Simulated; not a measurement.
# BiO3, r2SCAN: a self-consistent calculation at fixed positions

Program: an electronic-structure code (development build), plane waves with its own PAW datasets. The system is an isolated atom, molecule or cluster in a periodic box.

## Input

Lengths are in Å, energies in eV and positions fractional. Keys for the starting density, mixing and convergence are left out.

```yaml
crystal:
  lattice:
    - [11.290855, 0.0, 0.0]
    - [0.0, 11.290855, 0.0]
    - [0.0, 0.0, 11.290855]
  atoms:
    - { symbol: Bi, position: [0.5, 0.5, 0.5] }
    - { symbol: O, position: [0.65445599, 0.5, 0.5] }
    - { symbol: O, position: [0.422772005, 0.633762811, 0.5] }
    - { symbol: O, position: [0.422772005, 0.366237189, 0.5] }
kpoints:
  mp_grid: { grid: [1, 1, 1], shift: [0.0, 0.0, 0.0] }
magnetization:
  spin_polarized: true
scf:
  occupations: { method: gaussian, width: 0.0112 }
hamiltonian:
  pseudopotentials: { kind: paw }
  xc: r2scan
basis:
  ecutwfc: 500
```

## Result

- Free energy: -14103.8003 eV per cell, -3525.9501 eV per atom (its zero depends on the PAW datasets)
- Energy extrapolated to zero smearing: -14103.8003 eV per cell
- Valence electrons: 33
- k-points at the start of the run: 1
- Spin: collinear
- Total spin moment of the cell: about -1.0 μB

Electrons near each atom are the smooth valence density's integral over a sphere (radii in Å: Bi 1.40, O 0.95). The spheres may overlap, only waves up to 11 Å⁻¹ are summed, and the values aren't ionic charges. The spin moments are the program's own, from other spheres that don't overlap.

| Atom | Electrons | Spin moment, μB |
|---|---|---|
| Bi 1 | 14.47 | -0.03 |
| O 2 | 5.70 | -0.29 |
| O 3 | 5.71 | -0.26 |
| O 4 | 5.71 | -0.26 |

Long-wave Fourier components of the smooth valence density, as its integral over the cell times exp(-iG·r), in electrons:

| h k l | d, Å | Re | Im |
|---|---|---|---|
| 0 0 1 | 11.291 | -31.9 | 0.00 |
| 0 1 0 | 11.291 | -27.7 | 0.00 |
| 1 0 0 | 11.291 | -27.7 | -0.70 |
| 0 1 1 | 7.984 | 26.8 | 0.00 |
| 0 1 -1 | 7.984 | 26.8 | 0.00 |
| 1 0 1 | 7.984 | 26.7 | 0.68 |
| 1 0 -1 | 7.984 | 26.7 | 0.68 |
| 1 1 0 | 7.984 | 23.1 | -1.21 |
| 1 -1 0 | 7.984 | 23.1 | -1.21 |
| 1 1 1 | 6.519 | -22.3 | 1.17 |
| 1 1 -1 | 6.519 | -22.3 | 1.17 |
| 1 -1 1 | 6.519 | -22.3 | 1.17 |
| 1 -1 -1 | 6.519 | -22.3 | 1.17 |
| 0 0 2 | 5.645 | 28.9 | 0.00 |

This state isn't known to be the ground state.
